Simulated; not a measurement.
# As4Ag2Nd2I2O2Br2, r2SCAN: a self-consistent calculation at fixed positions

Program: an electronic-structure code (development build), plane waves with its own PAW datasets. The cell is a stack of two films. It was generated, and needn't be a real material.

## Input

Lengths are in Å, energies in eV and positions fractional. Keys for the starting density, mixing and convergence are left out.

```yaml
crystal:
  lattice:
    - [10.124166, -0.069338, 0.210638]
    - [0.026498, -3.813692, -0.070332]
    - [0.177166, 0.154795, 8.552486]
  atoms:
    - { symbol: As, position: [0.564585, 0.14989, 0.393787] }
    - { symbol: As, position: [0.207496, 0.646892, 0.134052] }
    - { symbol: Ag, position: [0.387505, 0.649933, 0.395059] }
    - { symbol: Ag, position: [0.387881, 0.167978, 0.129877] }
    - { symbol: Nd, position: [0.118741, 0.164628, 0.392958] }
    - { symbol: Nd, position: [0.655605, 0.643242, 0.131814] }
    - { symbol: As, position: [0.881797, 0.647802, 0.393791] }
    - { symbol: As, position: [0.893942, 0.154398, 0.131836] }
    - { symbol: I, position: [0.040456, 0.253124, 0.692127] }
    - { symbol: I, position: [0.76504, 0.753395, 0.797015] }
    - { symbol: O, position: [0.929486, 0.759545, 0.638262] }
    - { symbol: O, position: [0.878123, 0.253638, 0.849069] }
    - { symbol: Br, position: [0.224018, 0.741253, 0.778989] }
    - { symbol: Br, position: [0.577868, 0.246434, 0.714995] }
kpoints:
  mp_grid: { grid: [2, 5, 2], shift: [0.0, 0.0, 0.5] }
magnetization:
  spin_polarized: false
scf:
  occupations: { method: gaussian, width: 0.1737 }
  lower_state_search: standard
hamiltonian:
  pseudopotentials: { kind: paw }
  xc: r2scan
total_charge: 1
basis:
  ecutwfc: 500
```

## Result

- Free energy: -71131.4769 eV per cell, -5080.8198 eV per atom (its zero depends on the PAW datasets)
- Energy extrapolated to zero smearing: -71131.2568 eV per cell
- Valence electrons: 185
- k-points at the start of the run: 10
- Spin: not polarised

Electrons near each atom are the smooth valence density's integral over a sphere (radii in Å: As 1.40, Ag 1.40, Nd 1.40, I 1.40, O 0.95, Br 1.40). The spheres may overlap, only waves up to 11 Å⁻¹ are summed, and the values aren't ionic charges.

| Atom | Electrons |
|---|---|
| As 1 | 13.91 |
| As 2 | 13.88 |
| Ag 3 | 18.05 |
| Ag 4 | 18.04 |
| Nd 5 | 11.60 |
| Nd 6 | 11.46 |
| As 7 | 13.82 |
| As 8 | 13.76 |
| I 9 | 15.21 |
| I 10 | 15.06 |
| O 11 | 5.65 |
| O 12 | 5.61 |
| Br 13 | 6.03 |
| Br 14 | 6.03 |

Long-wave Fourier components of the smooth valence density, as its integral over the cell times exp(-iG·r), in electrons:

| h k l | d, Å | Re | Im |
|---|---|---|---|
| 1 0 0 | 10.117 | 8.83 | 3.78 |
| 0 0 1 | 8.543 | -8.06 | -28.5 |
| 1 0 1 | 6.666 | -22.4 | 29.9 |
| 1 0 -1 | 6.396 | 17.7 | -21.9 |
| 2 0 0 | 5.058 | 4.16 | 21.3 |
| 2 0 1 | 4.435 | -11.0 | 3.11 |
| 2 0 -1 | 4.275 | -42.1 | 7.00 |
| 0 0 2 | 4.271 | -23.7 | -3.00 |
| 1 0 2 | 3.995 | -21.8 | -16.5 |
| 1 0 -2 | 3.877 | 0.66 | 2.25 |
| 0 1 0 | 3.812 | -2.79 | -2.00 |
| 1 1 0 | 3.584 | -7.28 | 0.00 |
| 1 -1 0 | 3.549 | 4.90 | 6.22 |
| 0 1 -1 | 3.530 | 6.41 | -6.80 |

This state isn't known to be the ground state.
